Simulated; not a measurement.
# Hf4Si4Pd4, r2SCAN: a self-consistent calculation at fixed positions

Program: an electronic-structure code (development build), plane waves with its own PAW datasets. The cell is a crystal's, with a point defect. It was generated, and needn't be a real material.

## Input

Lengths are in Å, energies in eV and positions fractional. Keys for the starting density, mixing and convergence are left out.

```yaml
crystal:
  lattice:
    - [6.420144, 0.039166, -0.145263]
    - [0.023094, 3.999241, 0.037359]
    - [-0.167263, 0.072954, 7.318536]
  atoms:
    - { symbol: Hf, position: [0.035846, 0.235025, 0.181671] }
    - { symbol: Hf, position: [0.487233, 0.756339, 0.688095] }
    - { symbol: Hf, position: [0.536769, 0.259396, 0.317825] }
    - { symbol: Hf, position: [0.984225, 0.77557, 0.820817] }
    - { symbol: Si, position: [0.768478, 0.262636, 0.634069] }
    - { symbol: Si, position: [0.734658, 0.7633, 0.145492] }
    - { symbol: Si, position: [0.26257, 0.258165, 0.866622] }
    - { symbol: Pd, position: [0.228524, 0.727086, 0.367437] }
    - { symbol: Si, position: [0.154888, 0.244574, 0.552317] }
    - { symbol: Pd, position: [0.344124, 0.755632, 0.063987] }
    - { symbol: Pd, position: [0.645005, 0.227955, 0.950896] }
    - { symbol: Pd, position: [0.858218, 0.759538, 0.44223] }
kpoints:
  mp_grid: { grid: [3, 5, 3], shift: [0.0, 0.0, 0.0] }
magnetization:
  spin_polarized: false
scf:
  occupations: { method: gaussian, width: 0.0297 }
  lower_state_search: "off"
hamiltonian:
  pseudopotentials: { kind: paw }
  xc: r2scan
basis:
  ecutwfc: 500
```

## Result

- Free energy: -93439.4329 eV per cell, -7786.6194 eV per atom (its zero depends on the PAW datasets)
- Energy extrapolated to zero smearing: -93439.4318 eV per cell
- Valence electrons: 192
- k-points at the start of the run: 23
- Spin: not polarised

Electrons near each atom are the smooth valence density's integral over a sphere (radii in Å: Hf 1.40, Si 1.40, Pd 1.40). The spheres may overlap, only waves up to 11 Å⁻¹ are summed, and the values aren't ionic charges.

| Atom | Electrons |
|---|---|
| Hf 1 | 24.07 |
| Hf 2 | 23.99 |
| Hf 3 | 24.05 |
| Hf 4 | 24.06 |
| Si 5 | 3.83 |
| Si 6 | 3.97 |
| Si 7 | 3.88 |
| Pd 8 | 17.97 |
| Si 9 | 3.67 |
| Pd 10 | 17.77 |
| Pd 11 | 17.70 |
| Pd 12 | 17.80 |

Long-wave Fourier components of the smooth valence density, as the integral over the cell of the density times exp(-iG·r), in electrons:

| h k l | d, Å | Re | Im |
|---|---|---|---|
| 0 0 1 | 7.312 | 4.66 | -16.2 |
| 1 0 0 | 6.415 | -5.10 | -3.00 |
| 1 0 -1 | 4.935 | 19.9 | 0.73 |
| 1 0 1 | 4.717 | -6.13 | -7.60 |
| 0 1 0 | 3.998 | 6.03 | 23.8 |
| 0 0 2 | 3.656 | -22.4 | 18.9 |
| 0 1 1 | 3.538 | -37.0 | -13.7 |
| 0 1 -1 | 3.479 | 46.7 | -21.8 |
| 1 1 0 | 3.413 | 24.3 | 12.2 |
| 1 -1 0 | 3.374 | -16.2 | -6.02 |
| 1 0 -2 | 3.240 | 9.40 | 0.93 |
| 2 0 0 | 3.207 | 41.7 | -2.29 |
| 1 0 2 | 3.116 | -15.5 | 14.3 |
| 1 -1 -1 | 3.112 | -13.1 | 0.77 |

This state isn't known to be the ground state.
